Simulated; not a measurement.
# Pt2Si2Nd, PBE: a self-consistent calculation at fixed positions

Program: an electronic-structure code (development build), plane waves with its own PAW datasets. The cell is strained, with displaced atoms. It was generated, and needn't be a real material.

## Input

Lengths are in Å, energies in eV and positions fractional. Keys for the starting density, mixing and convergence are left out.

```yaml
crystal:
  lattice:
    - [-0.006997, 4.153489, -0.026575]
    - [4.495762, -0.006997, -0.104097]
    - [2.364645, 2.103948, -4.869935]
  atoms:
    - { symbol: Pt, position: [0.764484, 0.221543, 0.53382] }
    - { symbol: Pt, position: [0.253527, 0.702943, 0.489133] }
    - { symbol: Si, position: [0.347771, 0.371929, 0.255539] }
    - { symbol: Si, position: [0.676757, 0.646737, 0.721805] }
    - { symbol: Nd, position: [0.035275, 0.019443, 0.981606] }
kpoints:
  mp_grid: { grid: [5, 5, 4], shift: [0.5, 0.0, 0.0] }
magnetization:
  spin_polarized: false
scf:
  occupations: { method: fermi_dirac }
  lower_state_search: "off"
hamiltonian:
  pseudopotentials: { kind: paw }
  xc: pbe
basis:
  ecutwfc: 420
```

## Result

- Free energy: -33651.1353 eV per cell, -6730.2271 eV per atom (its zero depends on the PAW datasets)
- Energy extrapolated to zero smearing: -33650.8375 eV per cell
- Valence electrons: 58
- k-points at the start of the run: 51
- Spin: not polarised

Electrons near each atom are the smooth valence density's integral over a sphere (radii in Å: Pt 1.40, Si 1.40, Nd 1.40). The spheres may overlap, only waves up to 11 Å⁻¹ are summed, and the values aren't ionic charges.

| Atom | Electrons |
|---|---|
| Pt 1 | 17.33 |
| Pt 2 | 17.32 |
| Si 3 | 3.76 |
| Si 4 | 4.00 |
| Nd 5 | 11.54 |

Long-wave Fourier components of the smooth valence density, as its integral over the cell times exp(-iG·r), in electrons:

| h k l | d, Å | Re | Im |
|---|---|---|---|
| 0 0 1 | 4.800 | -19.4 | 3.23 |
| 0 1 1 | 4.146 | 11.6 | 0.79 |
| 0 1 0 | 3.995 | 4.67 | -1.30 |
| 1 0 1 | 3.830 | 0.93 | -0.30 |
| 1 0 0 | 3.794 | 7.27 | -1.76 |
| 1 -1 0 | 3.055 | -12.3 | 5.77 |
| 1 1 1 | 3.044 | -12.7 | -4.03 |
| 0 1 2 | 2.668 | 0.28 | 0.10 |
| 1 1 2 | 2.621 | 23.0 | 0.08 |
| 1 -1 -1 | 2.605 | 22.9 | -5.22 |
| 1 0 2 | 2.551 | 11.5 | -1.05 |
| 1 -1 1 | 2.551 | 22.1 | -6.43 |
| 0 1 -1 | 2.549 | 4.49 | -1.81 |
| 1 1 0 | 2.523 | 22.0 | 1.62 |

This state isn't known to be the ground state.
